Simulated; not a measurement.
# La2S4Rh2, a composed functional: a self-consistent calculation at fixed positions

Program: an electronic-structure code (development build), plane waves with its own PAW datasets. The cell is a known structure type with other elements put in, at an estimated volume. It was generated, and needn't be a real material.

## Input

Lengths are in Å, energies in eV and positions fractional. Keys for the starting density, mixing and convergence are left out.

```yaml
crystal:
  lattice:
    - [0.0, 6.071781, 0.0]
    - [6.071781, 0.0, 0.0]
    - [3.035891, 3.035891, -5.524677]
  atoms:
    - { symbol: La, position: [0.0, 0.0, 0.0] }
    - { symbol: La, position: [0.75, 0.25, 0.5] }
    - { symbol: S, position: [0.375, 0.415, 0.75] }
    - { symbol: S, position: [0.585, 0.125, 0.25] }
    - { symbol: S, position: [0.875, 0.835, 0.75] }
    - { symbol: S, position: [0.165, 0.625, 0.25] }
    - { symbol: Rh, position: [0.5, 0.5, 0.0] }
    - { symbol: Rh, position: [0.25, 0.75, 0.5] }
kpoints:
  mp_grid: { grid: [4, 4, 3], shift: [0.5, 0.5, 0.5] }
magnetization:
  spin_polarized: false
scf:
  occupations: { method: fermi_dirac }
  lower_state_search: "off"
hamiltonian:
  pseudopotentials: { kind: paw }
  xc:
    exchange: { pbe: { weight: 1.0, kappa: 1.208, mu: 0.1487 } }
    correlation: { pbe: { weight: 1.0, beta: 0.0826 } }
basis:
  ecutwfc: 420
```

## Result

- Free energy: -28598.0098 eV per cell, -3574.7512 eV per atom (its zero depends on the PAW datasets)
- Energy extrapolated to zero smearing: -28597.8830 eV per cell
- Valence electrons: 80
- k-points at the start of the run: 16
- Spin: not polarised

Electrons near each atom are the smooth valence density's integral over a sphere (radii in Å: La 1.40, S 1.32, Rh 1.40). The spheres may overlap, only waves up to 11 Å⁻¹ are summed, and the values aren't ionic charges.

| Atom | Electrons |
|---|---|
| La 1 | 8.33 |
| La 2 | 8.33 |
| S 3 | 5.47 |
| S 4 | 5.47 |
| S 5 | 5.47 |
| S 6 | 5.47 |
| Rh 7 | 16.14 |
| Rh 8 | 16.14 |

Long-wave Fourier components of the smooth valence density, as its integral over the cell times exp(-iG·r), in electrons:

| h k l | d, Å | Re | Im |
|---|---|---|---|
| 0 1 0 | 5.321 | -8.57 | 8.57 |
| 1 0 0 | 5.321 | -8.57 | -8.57 |
| 0 1 1 | 5.321 | -8.57 | -8.57 |
| 1 0 1 | 5.321 | -8.57 | 8.57 |
| 1 1 0 | 3.390 | 33.1 | 12.4 |
| 1 -1 1 | 3.390 | 33.1 | 12.4 |
| 1 -1 -1 | 3.390 | 33.1 | -12.4 |
| 1 1 2 | 3.390 | 33.1 | -12.4 |
| 0 1 -1 | 3.149 | -5.67 | -5.67 |
| 1 0 -1 | 3.149 | -5.67 | 5.67 |
| 0 1 2 | 3.149 | -5.67 | 5.67 |
| 1 0 2 | 3.149 | -5.67 | -5.67 |
| 0 2 1 | 3.036 | 19.7 | 0.00 |
| 2 0 1 | 3.036 | 19.7 | 0.00 |

This state isn't known to be the ground state.
